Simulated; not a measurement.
# Cl2Ni, PBE: a self-consistent calculation at fixed positions

Program: an electronic-structure code (development build), plane waves with its own PAW datasets. The cell is a known structure type with other elements put in, at an estimated volume. It was generated, and needn't be a real material.

## Input

Lengths are in Å, energies in eV and positions fractional. Keys for the starting density, mixing and convergence are left out.

```yaml
crystal:
  lattice:
    - [3.26427042, 0.0, 0.0]
    - [-1.63213521, 2.82694303, 0.0]
    - [-1.63213521, 0.94231468, 6.23512395]
  atoms:
    - { symbol: Cl, position: [0.421, 0.579, 0.263] }
    - { symbol: Ni, position: [0.0, 0.0, 0.0], spin: 2, spin_axis: [1.0, 0.0, 0.0] }
    - { symbol: Cl, position: [0.246, 0.754, 0.738] }
kpoints:
  mp_grid: { grid: [6, 6, 3], shift: [0.5, 0.5, 0.0] }
magnetization:
  noncollinear: true
  spin_orbit: false
  spin_spiral: { q: [0.088, 0.053, -0.266] }
scf:
  occupations: { method: fermi_dirac }
hamiltonian:
  pseudopotentials: { kind: paw }
  xc: pbe
basis:
  ecutwfc: 420
```

## Result

- Free energy: -7999.4820 eV per cell, -2666.4940 eV per atom (its zero depends on the PAW datasets)
- Energy extrapolated to zero smearing: -7999.4451 eV per cell
- Valence electrons: 32
- k-points at the start of the run: 54
- Spin: spinor wavefunctions

Electrons near each atom are the smooth valence density's integral over a sphere (radii in Å: Cl 1.28, Ni 1.38). The spheres may overlap, only waves up to 11 Å⁻¹ are summed, and the values aren't ionic charges. The spin moments are the program's own, under a smooth weight round each atom that overlaps its neighbours', so an atom can show some of a neighbour's spin and they needn't add up to the total. Each is in the spiral's frame at its atom.

| Atom | Electrons | Spin moment (x, y, z), μB |
|---|---|---|
| Cl 1 | 6.18 | 0.19, 0.08, 0.00 |
| Ni 2 | 17.15 | 1.38, 0.00, 0.00 |
| Cl 3 | 6.19 | 0.20, -0.09, 0.00 |

Long-wave Fourier components of the smooth valence density, as its integral over the cell times exp(-iG·r), in electrons:

| h k l | d, Å | Re | Im |
|---|---|---|---|
| 0 0 1 | 6.235 | 15.6 | 0.00 |
| 0 0 2 | 3.118 | 6.48 | 0.05 |
| 0 1 0 | 2.795 | 10.3 | 4.62 |
| 1 0 0 | 2.795 | 10.3 | -4.62 |
| 1 -1 -1 | 2.795 | 10.3 | 4.62 |
| 0 1 1 | 2.706 | 11.4 | 2.35 |
| 1 0 -1 | 2.706 | 11.4 | -2.35 |
| 1 -1 0 | 2.706 | 11.4 | 2.35 |
| 0 1 -1 | 2.419 | 13.4 | -2.36 |
| 1 0 1 | 2.419 | 13.4 | 2.36 |
| 1 -1 -2 | 2.419 | 13.4 | -2.36 |
| 0 1 2 | 2.255 | 13.3 | -3.18 |
| 1 0 -2 | 2.255 | 13.3 | 3.18 |
| 1 -1 1 | 2.255 | 13.3 | -3.18 |

This state isn't known to be the ground state.
